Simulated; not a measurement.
# Fe4C4O12, PBE +U: a self-consistent calculation at fixed positions

Program: an electronic-structure code (development build), plane waves with its own PAW datasets. The cell matches entry 9015167 of the Crystallography Open Database, at 0.991 times its volume per atom.

## Input

Lengths are in Å, energies in eV and positions fractional. Keys for the starting density, mixing and convergence are left out.

```yaml
crystal:
  lattice:
    - [0.0, 2.60109399, 8.95265081]
    - [4.50523708, 0.0, 0.0]
    - [0.0, -2.60110396, 4.4763254]
  atoms:
    - { symbol: Fe, position: [0.0, 0.0, 0.0], spin: 4.0 }
    - { symbol: Fe, position: [0.5, 0.5, 0.0], spin: 4.0 }
    - { symbol: Fe, position: [0.0, 0.5, 0.5], spin: 4.0 }
    - { symbol: Fe, position: [0.5, 0.0, 0.5], spin: 4.0 }
    - { symbol: C, position: [0.25, 0.0, 0.25], spin: 0.0 }
    - { symbol: C, position: [0.75, 0.5, 0.25], spin: 0.0 }
    - { symbol: C, position: [0.25, 0.5, 0.75], spin: 0.0 }
    - { symbol: C, position: [0.75, 0.0, 0.75], spin: 0.0 }
    - { symbol: O, position: [0.25, 0.2779, 0.25], spin: 0.0 }
    - { symbol: O, position: [0.75, 0.7779, 0.25], spin: 0.0 }
    - { symbol: O, position: [0.38895, 0.86105, 0.9721], spin: 0.0 }
    - { symbol: O, position: [0.88895, 0.36105, 0.9721], spin: 0.0 }
    - { symbol: O, position: [0.11105, 0.86105, 0.5279], spin: 0.0 }
    - { symbol: O, position: [0.61105, 0.36105, 0.5279], spin: 0.0 }
    - { symbol: O, position: [0.25, 0.2221, 0.75], spin: 0.0 }
    - { symbol: O, position: [0.75, 0.7221, 0.75], spin: 0.0 }
    - { symbol: O, position: [0.11105, 0.63895, 0.0279], spin: 0.0 }
    - { symbol: O, position: [0.61105, 0.13895, 0.0279], spin: 0.0 }
    - { symbol: O, position: [0.38895, 0.63895, 0.4721], spin: 0.0 }
    - { symbol: O, position: [0.88895, 0.13895, 0.4721], spin: 0.0 }
kpoints:
  mp_grid: { grid: [3, 4, 5], shift: [0.5, 0.5, 0.5] }
magnetization:
  spin_polarized: true
scf:
  occupations: { method: fermi_dirac }
  lower_state_search: full
hamiltonian:
  pseudopotentials: { kind: paw }
  xc: pbe
  hubbard:
    projectors: all-electron-ortho-atomic
    sites: [{ species: Fe, l: d, u_eff: 2.18 }]
basis:
  ecutwfc: 420
```

## Result

- Free energy: -25722.0616 eV per cell, -1286.1031 eV per atom (its zero depends on the PAW datasets)
- Energy extrapolated to zero smearing: -25722.0613 eV per cell
- Valence electrons: 152
- k-points at the start of the run: 30 (the crystal's symmetry wasn't imposed)
- Spin: collinear
- Total spin moment of the cell: about 0.0 μB

Electrons near each atom are the smooth valence density's integral over a sphere (radii in Å: Fe 1.40, C 1.06, O 0.95). The spheres may overlap, only waves up to 11 Å⁻¹ are summed, and the values aren't ionic charges. The spin moments are the program's own, from other spheres that don't overlap.

| Atom | Electrons | Spin moment, μB |
|---|---|---|
| Fe 1 | 16.19 | -3.25 |
| Fe 2 | 16.20 | -3.25 |
| Fe 3 | 16.19 | 3.25 |
| Fe 4 | 16.20 | 3.25 |
| C 5 | 6.43 | 0.00 |
| C 6 | 6.43 | 0.00 |
| C 7 | 6.43 | 0.00 |
| C 8 | 6.43 | 0.00 |
| O 9 | 6.12 | 0.00 |
| O 10 | 6.12 | 0.00 |
| O 11 | 6.12 | 0.00 |
| O 12 | 6.12 | 0.00 |
| O 13 | 6.12 | 0.00 |
| O 14 | 6.12 | 0.00 |
| O 15 | 6.12 | 0.00 |
| O 16 | 6.12 | 0.00 |
| O 17 | 6.12 | 0.00 |
| O 18 | 6.12 | 0.00 |
| O 19 | 6.12 | 0.00 |
| O 20 | 6.12 | 0.00 |

Long-wave Fourier components of the smooth valence density, as its integral over the cell times exp(-iG·r), in electrons:

| h k l | d, Å | Re | Im |
|---|---|---|---|
| 1 0 0 | 6.747 | 0.02 | 0.00 |
| 1 1 1 | 3.373 | 26.7 | 0.00 |
| 1 -1 1 | 3.373 | 26.7 | 0.00 |
| 2 0 0 | 3.373 | 26.7 | 0.00 |
| 2 1 1 | 3.175 | -0.03 | 0.00 |
| 2 -1 1 | 3.175 | -0.03 | 0.00 |
| 0 1 1 | 2.881 | -0.04 | 0.00 |
| 0 1 -1 | 2.881 | -0.04 | 0.00 |
| 2 1 0 | 2.700 | -0.10 | 0.00 |
| 2 -1 0 | 2.700 | 0.10 | 0.00 |
| 2 0 2 | 2.545 | 58.1 | 0.00 |
| 3 1 1 | 2.545 | 58.2 | 0.00 |
| 3 -1 1 | 2.545 | 58.2 | 0.00 |
| 3 0 2 | 2.540 | -0.12 | 0.00 |

This state isn't known to be the ground state.
